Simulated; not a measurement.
# Sb2Te2Se, a composed functional: a self-consistent calculation at fixed positions

Program: an electronic-structure code (development build), plane waves with its own PAW datasets. The cell is a crystal's, with a point defect. It was generated, and needn't be a real material.

## Input

Lengths are in Å, energies in eV and positions fractional. Keys for the starting density, mixing and convergence are left out.

```yaml
crystal:
  lattice:
    - [2.060644, 3.637599, -0.050672]
    - [-2.10703, 3.664379, -0.028705]
    - [-0.036879, -2.54319, 9.997113]
  atoms:
    - { symbol: Sb, position: [0.379626, 0.416462, 0.170236] }
    - { symbol: Te, position: [0.687019, 0.617994, 0.8165] }
    - { symbol: Te, position: [0.871259, 0.78005, 0.368562] }
    - { symbol: Sb, position: [0.204591, 0.208722, 0.681812] }
    - { symbol: Se, position: [0.079979, 0.037501, 0.02365] }
kpoints:
  mp_grid: { grid: [5, 5, 2], shift: [0.0, 0.5, 0.5] }
magnetization:
  spin_polarized: false
scf:
  occupations: { method: fermi_dirac }
  lower_state_search: "off"
hamiltonian:
  pseudopotentials: { kind: paw }
  xc: { exchange: b88, correlation: pbe }
basis:
  ecutwfc: 420
```

## Result

- Free energy: -32491.8227 eV per cell, -6498.3645 eV per atom (its zero depends on the PAW datasets)
- Energy extrapolated to zero smearing: -32491.7906 eV per cell
- Valence electrons: 78
- k-points at the start of the run: 25
- Spin: not polarised

Electrons near each atom are the smooth valence density's integral over a sphere (radii in Å: Sb 1.40, Te 1.40, Se 1.40). The spheres may overlap, only waves up to 11 Å⁻¹ are summed, and the values aren't ionic charges.

| Atom | Electrons |
|---|---|
| Sb 1 | 12.97 |
| Te 2 | 14.25 |
| Te 3 | 14.01 |
| Sb 4 | 13.20 |
| Se 5 | 15.03 |

Long-wave Fourier components of the smooth valence density, as the integral over the cell of the density times exp(-iG·r), in electrons:

| h k l | d, Å | Re | Im |
|---|---|---|---|
| 0 0 1 | 9.968 | 11.9 | 0.82 |
| 0 0 2 | 4.984 | -10.7 | -0.75 |
| 1 1 -1 | 3.633 | -11.1 | -0.86 |
| 0 1 0 | 3.612 | -0.32 | 0.19 |
| 1 0 0 | 3.565 | 9.31 | -4.66 |
| 0 1 -1 | 3.538 | -3.37 | -4.77 |
| 1 1 0 | 3.528 | -6.57 | -5.07 |
| 1 0 -1 | 3.515 | 0.43 | -4.36 |
| 0 0 3 | 3.323 | 8.51 | -16.5 |
| 1 1 -2 | 3.309 | 14.3 | 3.62 |
| 0 1 1 | 3.270 | 6.70 | -5.51 |
| 1 0 1 | 3.218 | -2.01 | -7.53 |
| 1 0 -2 | 3.111 | 40.2 | -7.31 |
| 0 1 -2 | 3.111 | 43.3 | 2.38 |

This state isn't known to be the ground state.
